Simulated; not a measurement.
# Au6Cl2, a composed functional: a self-consistent calculation at fixed positions

Program: an electronic-structure code (development build), plane waves with its own PAW datasets. The cell is a known structure type with other elements put in, then strained and with its atoms displaced. It was generated, and needn't be a real material.

## Input

Lengths are in Å, energies in eV and positions fractional. Keys for the starting density, mixing and convergence are left out.

```yaml
crystal:
  lattice:
    - [5.732332, 0.20294, -0.086099]
    - [0.164248, 4.759847, 0.018522]
    - [-0.075879, 0.020169, 5.157581]
  atoms:
    - { symbol: Au, position: [0.011164, 0.486632, 0.679231] }
    - { symbol: Au, position: [0.520098, 4.3e-05, 0.339036] }
    - { symbol: Cl, position: [0.994077, 0.994914, 0.318942] }
    - { symbol: Cl, position: [0.50647, 0.499992, 0.666099] }
    - { symbol: Au, position: [0.242121, 0.006657, 0.835647] }
    - { symbol: Au, position: [0.741312, 0.00213, 0.839945] }
    - { symbol: Au, position: [0.750968, 0.494519, 0.172537] }
    - { symbol: Au, position: [0.261317, 0.483301, 0.164939] }
kpoints:
  mp_grid: { grid: [3, 4, 4], shift: [0.5, 0.0, 0.5] }
magnetization:
  spin_polarized: false
scf:
  occupations: { method: fermi_dirac }
  lower_state_search: "off"
hamiltonian:
  pseudopotentials: { kind: paw }
  xc: { exchange: r2scan, correlation: pbe }
basis:
  ecutwfc: 500
```

## Result

- Free energy: -81135.3064 eV per cell, -10141.9133 eV per atom (its zero depends on the PAW datasets)
- Energy extrapolated to zero smearing: -81135.2889 eV per cell
- Valence electrons: 128
- k-points at the start of the run: 24
- Spin: not polarised

Electrons near each atom are the smooth valence density's integral over a sphere (radii in Å: Au 1.40, Cl 1.28). The spheres may overlap, only waves up to 11 Å⁻¹ are summed, and the values aren't ionic charges.

| Atom | Electrons |
|---|---|
| Au 1 | 17.81 |
| Au 2 | 17.81 |
| Cl 3 | 6.23 |
| Cl 4 | 6.23 |
| Au 5 | 17.81 |
| Au 6 | 17.79 |
| Au 7 | 17.80 |
| Au 8 | 17.80 |

Long-wave Fourier components of the smooth valence density, as its integral over the cell times exp(-iG·r), in electrons:

| h k l | d, Å | Re | Im |
|---|---|---|---|
| 1 0 0 | 5.720 | -1.06 | 1.38 |
| 0 0 1 | 5.156 | 11.9 | -0.01 |
| 0 1 0 | 4.751 | 0.13 | -4.16 |
| 1 0 -1 | 3.888 | -1.73 | -18.1 |
| 1 1 0 | 3.787 | -19.3 | 1.66 |
| 1 0 1 | 3.773 | 4.09 | 16.0 |
| 1 -1 0 | 3.535 | -15.8 | 3.39 |
| 0 1 1 | 3.510 | 0.11 | 14.1 |
| 0 1 -1 | 3.478 | -0.20 | -15.8 |
| 1 1 -1 | 3.071 | 6.15 | 1.20 |
| 1 1 1 | 3.034 | 9.44 | -1.17 |
| 1 -1 -1 | 2.951 | 9.33 | 1.03 |
| 1 -1 1 | 2.881 | 8.12 | -2.58 |
| 2 0 0 | 2.860 | -16.2 | -5.04 |

This state isn't known to be the ground state.
